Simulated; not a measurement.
# Cu4Mg2La4, PBE: a self-consistent calculation at fixed positions

Program: an electronic-structure code (development build), plane waves with its own PAW datasets. The cell is a crystal's, with a point defect. It was generated, and needn't be a real material.

## Input

Lengths are in Å, energies in eV and positions fractional. Keys for the starting density, mixing and convergence are left out.

```yaml
crystal:
  lattice:
    - [7.685768, 0.360154, 0.0109]
    - [0.360154, 7.518923, 0.32774]
    - [0.005454, 0.16398, 4.073067]
  atoms:
    - { symbol: Cu, position: [0.385915, 0.905816, 0.992252] }
    - { symbol: Cu, position: [0.102539, 0.351958, 0.995795] }
    - { symbol: Cu, position: [0.618604, 0.139179, 0.037679] }
    - { symbol: Mg, position: [0.865054, 0.640757, 0.999114] }
    - { symbol: La, position: [0.161483, 0.678685, 0.521893] }
    - { symbol: La, position: [0.333516, 0.145701, 0.489664] }
    - { symbol: La, position: [0.86657, 0.28887, 0.458477] }
    - { symbol: La, position: [0.664777, 0.854005, 0.548363] }
    - { symbol: Mg, position: [0.005084, 0.957141, 0.045819] }
    - { symbol: Cu, position: [0.49345, 0.501679, 0.011472] }
kpoints:
  mp_grid: { grid: [3, 3, 5], shift: [0.5, 0.5, 0.0] }
magnetization:
  spin_polarized: false
scf:
  occupations: { method: fermi_dirac }
  lower_state_search: "off"
hamiltonian:
  pseudopotentials: { kind: paw }
  xc: pbe
basis:
  ecutwfc: 420
```

## Result

- Free energy: -55347.2773 eV per cell, -5534.7277 eV per atom (its zero depends on the PAW datasets)
- Energy extrapolated to zero smearing: -55347.1365 eV per cell
- Valence electrons: 140
- k-points at the start of the run: 23
- Spin: not polarised

Electrons near each atom are the smooth valence density's integral over a sphere (radii in Å: Cu 1.40, Mg 1.40, La 1.40). The spheres may overlap, only waves up to 11 Å⁻¹ are summed, and the values aren't ionic charges.

| Atom | Electrons |
|---|---|
| Cu 1 | 18.64 |
| Cu 2 | 18.57 |
| Cu 3 | 18.54 |
| Mg 4 | 9.23 |
| La 5 | 8.28 |
| La 6 | 8.36 |
| La 7 | 8.30 |
| La 8 | 8.38 |
| Mg 9 | 9.09 |
| Cu 10 | 18.12 |

Long-wave Fourier components of the smooth valence density, as its integral over the cell times exp(-iG·r), in electrons:

| h k l | d, Å | Re | Im |
|---|---|---|---|
| 1 0 0 | 7.660 | -13.4 | -5.59 |
| 0 1 0 | 7.475 | 5.77 | -9.06 |
| 1 1 0 | 5.622 | -10.3 | -1.38 |
| 1 -1 0 | 5.114 | -15.6 | 5.32 |
| 0 0 1 | 4.062 | 56.7 | -5.33 |
| 2 0 0 | 3.830 | 22.3 | -6.35 |
| 0 2 0 | 3.737 | 8.63 | 8.60 |
| 0 1 1 | 3.701 | -8.93 | -9.34 |
| 1 0 -1 | 3.594 | -17.7 | -3.95 |
| 1 0 1 | 3.584 | -11.5 | -3.38 |
| 2 1 0 | 3.547 | -31.7 | 2.76 |
| 1 2 0 | 3.491 | 1.62 | 5.39 |
| 0 1 -1 | 3.450 | 2.99 | -4.77 |
| 1 1 1 | 3.391 | 4.29 | -7.34 |

This state isn't known to be the ground state.
